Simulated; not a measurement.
# La2I2, PBEsol: a self-consistent calculation at fixed positions

Program: an electronic-structure code (development build), plane waves with its own PAW datasets. The cell is a crystal's, with a point defect. It was generated, and needn't be a real material.

## Input

Lengths are in Å, energies in eV and positions fractional. Keys for the starting density, mixing and convergence are left out.

```yaml
crystal:
  lattice:
    - [2.176133, 3.768017, 0.002331]
    - [-2.160147, 3.758788, -0.003651]
    - [-2.150921, 1.247995, 10.584633]
  atoms:
    - { symbol: La, position: [0.458169, 0.126269, 0.163971] }
    - { symbol: La, position: [0.502197, 0.839127, 0.84846] }
    - { symbol: I, position: [0.751145, 0.431219, 0.363209] }
    - { symbol: I, position: [0.275712, 0.506271, 0.651408] }
kpoints:
  mp_grid: { grid: [5, 5, 2], shift: [0.0, 0.5, 0.5] }
magnetization:
  spin_polarized: false
scf:
  occupations: { method: fermi_dirac, width: 0.0387 }
  lower_state_search: "off"
hamiltonian:
  pseudopotentials: { kind: paw }
  xc: pbesol
basis:
  ecutwfc: 420
```

## Result

- Free energy: -27189.8073 eV per cell, -6797.4518 eV per atom (its zero depends on the PAW datasets)
- Energy extrapolated to zero smearing: -27189.7921 eV per cell
- Valence electrons: 56
- k-points at the start of the run: 25
- Spin: not polarised

Electrons near each atom are the smooth valence density's integral over a sphere (radii in Å: La 1.40, I 1.40). The spheres may overlap, only waves up to 11 Å⁻¹ are summed, and the values aren't ionic charges.

| Atom | Electrons |
|---|---|
| La 1 | 8.14 |
| La 2 | 8.15 |
| I 3 | 15.13 |
| I 4 | 15.14 |

Long-wave Fourier components of the smooth valence density, as its integral over the cell times exp(-iG·r), in electrons:

| h k l | d, Å | Re | Im |
|---|---|---|---|
| 0 0 1 | 10.588 | -9.04 | 0.48 |
| 0 0 2 | 5.294 | -12.5 | 1.08 |
| 1 0 0 | 3.739 | -12.4 | -1.18 |
| 1 1 0 | 3.737 | -0.28 | -0.99 |
| 0 1 1 | 3.723 | 6.44 | 1.26 |
| 1 1 1 | 3.662 | -20.1 | -1.09 |
| 1 0 -1 | 3.661 | -21.7 | -0.05 |
| 0 1 0 | 3.652 | -15.9 | -3.74 |
| 0 0 3 | 3.529 | 11.0 | -1.73 |
| 1 0 1 | 3.404 | 12.4 | -2.97 |
| 1 1 -1 | 3.401 | 3.48 | -0.52 |
| 0 1 2 | 3.388 | 1.02 | 0.79 |
| 1 1 2 | 3.237 | 26.5 | 1.63 |
| 1 0 -2 | 3.235 | 26.0 | 1.14 |

This state isn't known to be the ground state.
